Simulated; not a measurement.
# B2W4, LDA with spin-orbit coupling: a self-consistent calculation at fixed positions

Program: an electronic-structure code (development build), plane waves with its own PAW datasets. The cell matches entry 1511333 of the Crystallography Open Database, at 1.001 times its volume per atom.

## Input

Lengths are in Å, energies in eV and positions fractional. Keys for the starting density, mixing and convergence are left out.

```yaml
crystal:
  lattice:
    - [-2.78507037, 2.78507037, 2.37291197]
    - [2.78507037, -2.78507037, 2.37291197]
    - [2.78507037, 2.78507037, -2.37291197]
  atoms:
    - { symbol: B, position: [0.25, 0.25, 0.0] }
    - { symbol: B, position: [0.75, 0.75, 0.0] }
    - { symbol: W, position: [0.6692, 0.1692, 0.8384], spin: 1, spin_axis: [0.60568, 0.60568, -0.51605] }
    - { symbol: W, position: [0.1692, 0.3308, 0.5], spin: 1, spin_axis: [0.60568, 0.60568, -0.51605] }
    - { symbol: W, position: [0.3308, 0.8308, 0.1616], spin: 1, spin_axis: [0.60568, 0.60568, -0.51605] }
    - { symbol: W, position: [0.8308, 0.6692, 0.5], spin: 1, spin_axis: [0.60568, 0.60568, -0.51605] }
kpoints:
  mp_grid: { grid: [5, 5, 5], shift: [0.5, 0.5, 0.5] }
magnetization:
  noncollinear: true
  spin_orbit: true
scf:
  occupations: { method: fermi_dirac }
hamiltonian:
  pseudopotentials: { kind: paw_fr }
  xc: lda
basis:
  ecutwfc: 420
```

## Result

- Free energy: -40915.4392 eV per cell, -6819.2399 eV per atom (its zero depends on the PAW datasets)
- Energy extrapolated to zero smearing: -40915.3872 eV per cell
- Valence electrons: 62
- k-points at the start of the run: 39
- Spin: spinor wavefunctions, with every site's spin moment under 0.01 μB

Electrons near each atom are the smooth valence density's integral over a sphere (radii in Å: B 1.15, W 1.40). The spheres may overlap, only waves up to 11 Å⁻¹ are summed, and the values aren't ionic charges.

| Atom | Electrons |
|---|---|
| B 1 | 3.09 |
| B 2 | 3.09 |
| W 3 | 12.81 |
| W 4 | 12.81 |
| W 5 | 12.81 |
| W 6 | 12.81 |

Long-wave Fourier components of the smooth valence density, as its integral over the cell times exp(-iG·r), in electrons:

| h k l | d, Å | Re | Im |
|---|---|---|---|
| 0 0 1 | 3.939 | -5.21 | 0.00 |
| 1 -1 0 | 3.939 | -5.21 | 0.00 |
| 1 -1 1 | 2.785 | -11.8 | 0.00 |
| 1 -1 -1 | 2.785 | -11.8 | 0.00 |
| 1 1 -1 | 2.373 | 19.4 | 0.00 |
| 0 1 1 | 2.206 | 13.8 | 0.00 |
| 0 1 -2 | 2.206 | -13.8 | 0.00 |
| 1 0 1 | 2.206 | -13.8 | 0.00 |
| 1 0 -2 | 2.206 | 13.8 | 0.00 |
| 1 -2 0 | 2.206 | -13.8 | 0.00 |
| 1 -2 1 | 2.206 | 13.8 | 0.00 |
| 2 -1 -1 | 2.206 | -13.8 | 0.00 |
| 2 -1 0 | 2.206 | 13.8 | 0.00 |
| 0 2 -1 | 2.033 | -4.94 | 0.00 |

This state isn't known to be the ground state.
